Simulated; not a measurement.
# PdAl17N18, PBE +U: a self-consistent calculation at fixed positions

Program: an electronic-structure code (development build), plane waves with its own PAW datasets. The cell is a crystal's, with a point defect. It was generated, and needn't be a real material.

## Input

Lengths are in Å, energies in eV and positions fractional. Keys for the starting density, mixing and convergence are left out.

```yaml
crystal:
  lattice:
    - [9.38590661, 0.0, 0.0]
    - [-4.69295331, 8.12843356, 0.0]
    - [0.0, 0.0, 5.05274639]
  atoms:
    - { symbol: Pd, position: [0.111111111, 0.888888889, 0.0], spin: 2.0 }
    - { symbol: Al, position: [0.111111111, 0.222222222, 0.0] }
    - { symbol: Al, position: [0.111111111, 0.555555556, 0.0] }
    - { symbol: Al, position: [0.444444444, 0.888888889, 0.0] }
    - { symbol: Al, position: [0.444444444, 0.222222222, 0.0] }
    - { symbol: Al, position: [0.444444444, 0.555555556, 0.0] }
    - { symbol: Al, position: [0.777777778, 0.888888889, 0.0] }
    - { symbol: Al, position: [0.777777778, 0.222222222, 0.0] }
    - { symbol: Al, position: [0.777777778, 0.555555556, 0.0] }
    - { symbol: Al, position: [0.222222222, 0.777777778, 0.5] }
    - { symbol: Al, position: [0.222222222, 0.111111111, 0.5] }
    - { symbol: Al, position: [0.222222222, 0.444444444, 0.5] }
    - { symbol: Al, position: [0.555555556, 0.777777778, 0.5] }
    - { symbol: Al, position: [0.555555556, 0.111111111, 0.5] }
    - { symbol: Al, position: [0.555555556, 0.444444444, 0.5] }
    - { symbol: Al, position: [0.888888889, 0.777777778, 0.5] }
    - { symbol: Al, position: [0.888888889, 0.111111111, 0.5] }
    - { symbol: Al, position: [0.888888889, 0.444444444, 0.5] }
    - { symbol: "N", position: [0.111111111, 0.888888889, 0.391107552] }
    - { symbol: "N", position: [0.111111111, 0.222222222, 0.379] }
    - { symbol: "N", position: [0.111111111, 0.555555556, 0.379] }
    - { symbol: "N", position: [0.444444444, 0.888888889, 0.379] }
    - { symbol: "N", position: [0.444444444, 0.222222222, 0.379] }
    - { symbol: "N", position: [0.444444444, 0.555555556, 0.379] }
    - { symbol: "N", position: [0.777777778, 0.888888889, 0.379] }
    - { symbol: "N", position: [0.777777778, 0.222222222, 0.379] }
    - { symbol: "N", position: [0.777777778, 0.555555556, 0.379] }
    - { symbol: "N", position: [0.225786693, 0.774213307, 0.875118291] }
    - { symbol: "N", position: [0.225786693, 0.118240052, 0.875118291] }
    - { symbol: "N", position: [0.222222222, 0.444444444, 0.879] }
    - { symbol: "N", position: [0.555555556, 0.777777778, 0.879] }
    - { symbol: "N", position: [0.555555556, 0.111111111, 0.879] }
    - { symbol: "N", position: [0.555555556, 0.444444444, 0.879] }
    - { symbol: "N", position: [0.881759948, 0.774213307, 0.875118291] }
    - { symbol: "N", position: [0.888888889, 0.111111111, 0.879] }
    - { symbol: "N", position: [0.888888889, 0.444444444, 0.879] }
kpoints:
  mp_grid: { grid: [3, 3, 4], shift: [0.0, 0.0, 0.5] }
magnetization:
  spin_polarized: true
scf:
  occupations: { method: fermi_dirac, width: 0.041 }
hamiltonian:
  pseudopotentials: { kind: paw }
  xc: pbe
  hubbard:
    projectors: all-electron-ortho-atomic
    sites: [{ species: Pd, l: d, u_eff: 4.44 }]
basis:
  ecutwfc: 420
total_charge: -1
```

## Result

- Free energy: -23052.9974 eV per cell, -640.3610 eV per atom (its zero depends on the PAW datasets)
- Energy extrapolated to zero smearing: -23052.9962 eV per cell
- Valence electrons: 160
- k-points at the start of the run: 18 (the crystal's symmetry wasn't imposed)
- Spin: collinear
- Total spin moment of the cell: about 1.0 μB

Electrons near each atom are the smooth valence density's integral over a sphere (radii in Å: Pd 1.40, Al 1.40, N 1.02). The spheres may overlap, only waves up to 11 Å⁻¹ are summed, and the values aren't ionic charges. The spin moments are the program's own, from other spheres that don't overlap.

| Atom | Electrons | Spin moment, μB |
|---|---|---|
| Pd 1 | 18.12 | 0.42 |
| Al 2 | 3.38 | 0.00 |
| Al 3 | 3.39 | 0.00 |
| Al 4 | 3.38 | 0.00 |
| Al 5 | 3.38 | 0.00 |
| Al 6 | 3.33 | 0.00 |
| Al 7 | 3.38 | 0.00 |
| Al 8 | 3.35 | 0.00 |
| Al 9 | 3.39 | 0.00 |
| Al 10 | 3.40 | 0.00 |
| Al 11 | 3.41 | 0.00 |
| Al 12 | 3.34 | 0.00 |
| Al 13 | 3.34 | 0.00 |
| Al 14 | 3.34 | 0.00 |
| Al 15 | 3.34 | 0.00 |
| Al 16 | 3.40 | 0.00 |
| Al 17 | 3.34 | 0.00 |
| Al 18 | 3.34 | 0.00 |
| N 19 | 5.14 | 0.01 |
| N 20 | 5.16 | 0.00 |
| N 21 | 5.16 | 0.00 |
| N 22 | 5.16 | 0.00 |
| N 23 | 5.16 | 0.00 |
| N 24 | 5.16 | 0.00 |
| N 25 | 5.16 | 0.00 |
| N 26 | 5.16 | 0.00 |
| N 27 | 5.16 | 0.00 |
| N 28 | 5.17 | 0.10 |
| N 29 | 5.17 | 0.02 |
| N 30 | 5.16 | 0.01 |
| N 31 | 5.16 | 0.02 |
| N 32 | 5.16 | 0.00 |
| N 33 | 5.16 | 0.01 |
| N 34 | 5.17 | 0.10 |
| N 35 | 5.16 | 0.00 |
| N 36 | 5.16 | 0.00 |

Eigenvalues of the Hubbard occupation matrices (spin up; spin down):

- Pd 1 4d: 0.79 0.95 0.96 0.99 0.99; 0.47 0.77 0.95 0.99 0.99

Long-wave Fourier components of the smooth valence density, as its integral over the cell times exp(-iG·r), in electrons:

| h k l | d, Å | Re | Im |
|---|---|---|---|
| 1 -1 0 | 8.128 | 2.62 | -14.0 |
| 0 1 0 | 8.128 | 10.7 | 9.22 |
| 1 0 0 | 8.128 | 10.8 | -9.25 |
| 0 0 1 | 5.053 | 13.3 | 0.62 |
| 1 -2 0 | 4.693 | -6.42 | -11.1 |
| 2 -1 0 | 4.693 | -6.42 | -11.1 |
| 1 1 0 | 4.693 | 12.8 | 0.02 |
| 1 -1 1 | 4.291 | 2.41 | -12.1 |
| 1 -1 -1 | 4.291 | 2.10 | -12.5 |
| 0 1 1 | 4.291 | 9.31 | 8.15 |
| 0 1 -1 | 4.291 | 9.69 | 8.03 |
| 1 0 1 | 4.291 | 9.76 | -8.06 |
| 1 0 -1 | 4.291 | 9.29 | -8.14 |
| 2 -2 0 | 4.064 | -11.4 | -4.69 |

This state isn't known to be the ground state.
